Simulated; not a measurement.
# GdAs, r2SCAN +U: a self-consistent calculation at fixed positions

Program: an electronic-structure code (development build), plane waves with its own PAW datasets. The cell is a known structure type with other elements put in, at an estimated volume. It was generated, and needn't be a real material.

## Input

Lengths are in Å, energies in eV and positions fractional. Keys for the starting density, mixing and convergence are left out.

```yaml
crystal:
  lattice:
    - [0.0, 2.87195361, 2.87195361]
    - [2.87195361, 0.0, 2.87195361]
    - [2.87195361, 2.87195361, 0.0]
  atoms:
    - { symbol: Gd, position: [0.0, 0.0, 0.0], spin: 7.0 }
    - { symbol: As, position: [0.5, 0.5, 0.5] }
kpoints:
  mp_grid: { grid: [5, 5, 5], shift: [0.0, 0.0, 0.0] }
magnetization:
  spin_polarized: true
scf:
  occupations: { method: gaussian, width: 0.0554 }
hamiltonian:
  pseudopotentials: { kind: paw }
  xc: r2scan
  hubbard:
    projectors: all-electron-ortho-atomic
    sites: [{ species: Gd, l: f, u_eff: 4.43 }]
basis:
  ecutwfc: 500
```

## Result

- Free energy: -14214.0943 eV per cell, -7107.0471 eV per atom (its zero depends on the PAW datasets)
- Energy extrapolated to zero smearing: -14214.0943 eV per cell
- Valence electrons: 33
- k-points at the start of the run: 10
- Spin: collinear
- Total spin moment of the cell: about 7.0 μB

Electrons near each atom are the smooth valence density's integral over a sphere (radii in Å: Gd 1.40, As 1.40). The spheres may overlap, only waves up to 11 Å⁻¹ are summed, and the values aren't ionic charges. The spin moments are the program's own, from other spheres that don't overlap.

| Atom | Electrons | Spin moment, μB |
|---|---|---|
| Gd 1 | 15.70 | 7.04 |
| As 2 | 14.39 | -0.10 |

Eigenvalues of the Hubbard occupation matrices (spin up; spin down):

- Gd 1 4f: 1.00 1.00 1.00 1.00 1.00 1.00 1.00; 0.00 0.00 0.00 0.00 0.01 0.01 0.01

Long-wave Fourier components of the smooth valence density, as its integral over the cell times exp(-iG·r), in electrons:

| h k l | d, Å | Re | Im |
|---|---|---|---|
| 0 0 1 | 3.316 | 0.41 | 0.00 |
| 0 1 0 | 3.316 | 0.41 | 0.00 |
| 1 0 0 | 3.316 | 0.41 | 0.00 |
| 1 1 1 | 3.316 | 0.41 | 0.00 |
| 0 1 1 | 2.872 | 19.8 | 0.00 |
| 1 0 1 | 2.872 | 19.8 | 0.00 |
| 1 1 0 | 2.872 | 19.8 | 0.00 |
| 1 2 1 | 2.031 | 13.9 | 0.00 |
| 2 1 1 | 2.031 | 13.9 | 0.00 |
| 0 1 -1 | 2.031 | 13.9 | 0.00 |
| 1 0 -1 | 2.031 | 13.9 | 0.00 |
| 1 1 2 | 2.031 | 13.9 | 0.00 |
| 1 -1 0 | 2.031 | 13.9 | 0.00 |
| 1 1 -1 | 1.732 | -0.97 | 0.00 |

This state isn't known to be the ground state.
